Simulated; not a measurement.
# Cu4Fe4Br8, r2SCAN: a self-consistent calculation at fixed positions

Program: an electronic-structure code (development build), plane waves with its own PAW datasets. The cell is a known structure type with other elements put in, at an estimated volume. It was generated, and needn't be a real material.

## Input

Lengths are in Å, energies in eV and positions fractional. Keys for the starting density, mixing and convergence are left out.

```yaml
crystal:
  lattice:
    - [5.743859, 0.0, 0.0]
    - [0.0, 5.743859, 0.0]
    - [0.0, 0.0, 11.476292]
  atoms:
    - { symbol: Cu, position: [0.0, 0.0, 0.0] }
    - { symbol: Cu, position: [0.0, 0.0, 0.5] }
    - { symbol: Cu, position: [0.0, 0.0, 0.25] }
    - { symbol: Cu, position: [0.0, 0.0, 0.75] }
    - { symbol: Fe, position: [0.0, 0.5, 0.0001] }
    - { symbol: Fe, position: [0.5, 0.0, 0.9999] }
    - { symbol: Fe, position: [0.0, 0.5, 0.4999] }
    - { symbol: Fe, position: [0.5, 0.0, 0.5001] }
    - { symbol: Br, position: [0.2487, 0.2597, 0.1254] }
    - { symbol: Br, position: [0.2597, 0.7513, 0.8746] }
    - { symbol: Br, position: [0.7513, 0.7403, 0.1254] }
    - { symbol: Br, position: [0.7403, 0.2487, 0.8746] }
    - { symbol: Br, position: [0.2487, 0.7403, 0.3746] }
    - { symbol: Br, position: [0.2597, 0.2487, 0.6254] }
    - { symbol: Br, position: [0.7513, 0.2597, 0.3746] }
    - { symbol: Br, position: [0.7403, 0.7513, 0.6254] }
kpoints:
  mp_grid: { grid: [3, 3, 2], shift: [0.5, 0.5, 0.0] }
magnetization:
  spin_polarized: false
scf:
  occupations: { method: fermi_dirac }
  lower_state_search: "off"
hamiltonian:
  pseudopotentials: { kind: paw }
  xc: r2scan
basis:
  ecutwfc: 500
```

## Result

- Free energy: -66803.5630 eV per cell, -4175.2227 eV per atom (its zero depends on the PAW datasets)
- Energy extrapolated to zero smearing: -66803.1309 eV per cell
- Valence electrons: 196
- k-points at the start of the run: 6
- Spin: not polarised

Electrons near each atom are the smooth valence density's integral over a sphere (radii in Å: Cu 1.40, Fe 1.40, Br 1.40). The spheres may overlap, only waves up to 11 Å⁻¹ are summed, and the values aren't ionic charges.

| Atom | Electrons |
|---|---|
| Cu 1 | 18.49 |
| Cu 2 | 18.49 |
| Cu 3 | 18.38 |
| Cu 4 | 18.38 |
| Fe 5 | 15.41 |
| Fe 6 | 15.41 |
| Fe 7 | 15.41 |
| Fe 8 | 15.41 |
| Br 9 | 6.18 |
| Br 10 | 6.18 |
| Br 11 | 6.18 |
| Br 12 | 6.18 |
| Br 13 | 6.18 |
| Br 14 | 6.18 |
| Br 15 | 6.18 |
| Br 16 | 6.18 |

Long-wave Fourier components of the smooth valence density, as its integral over the cell times exp(-iG·r), in electrons:

| h k l | d, Å | Re | Im |
|---|---|---|---|
| 0 1 0 | 5.744 | 68.6 | 0.00 |
| 1 0 0 | 5.744 | 68.6 | 0.00 |
| 0 0 2 | 5.738 | 57.4 | 0.00 |
| 0 1 1 | 5.136 | 0.00 | 1.08 |
| 0 1 -1 | 5.136 | 0.00 | -1.08 |
| 1 0 1 | 5.136 | 0.00 | -1.08 |
| 1 0 -1 | 5.136 | 0.00 | 1.08 |
| 1 1 0 | 4.061 | 12.5 | 0.00 |
| 1 -1 0 | 4.061 | 12.5 | 0.00 |
| 0 1 2 | 4.059 | 0.04 | 0.00 |
| 0 1 -2 | 4.059 | 0.04 | 0.00 |
| 1 0 2 | 4.059 | 0.04 | 0.00 |
| 1 0 -2 | 4.059 | 0.04 | 0.00 |
| 1 1 2 | 3.315 | -48.3 | 26.6 |

This state isn't known to be the ground state.
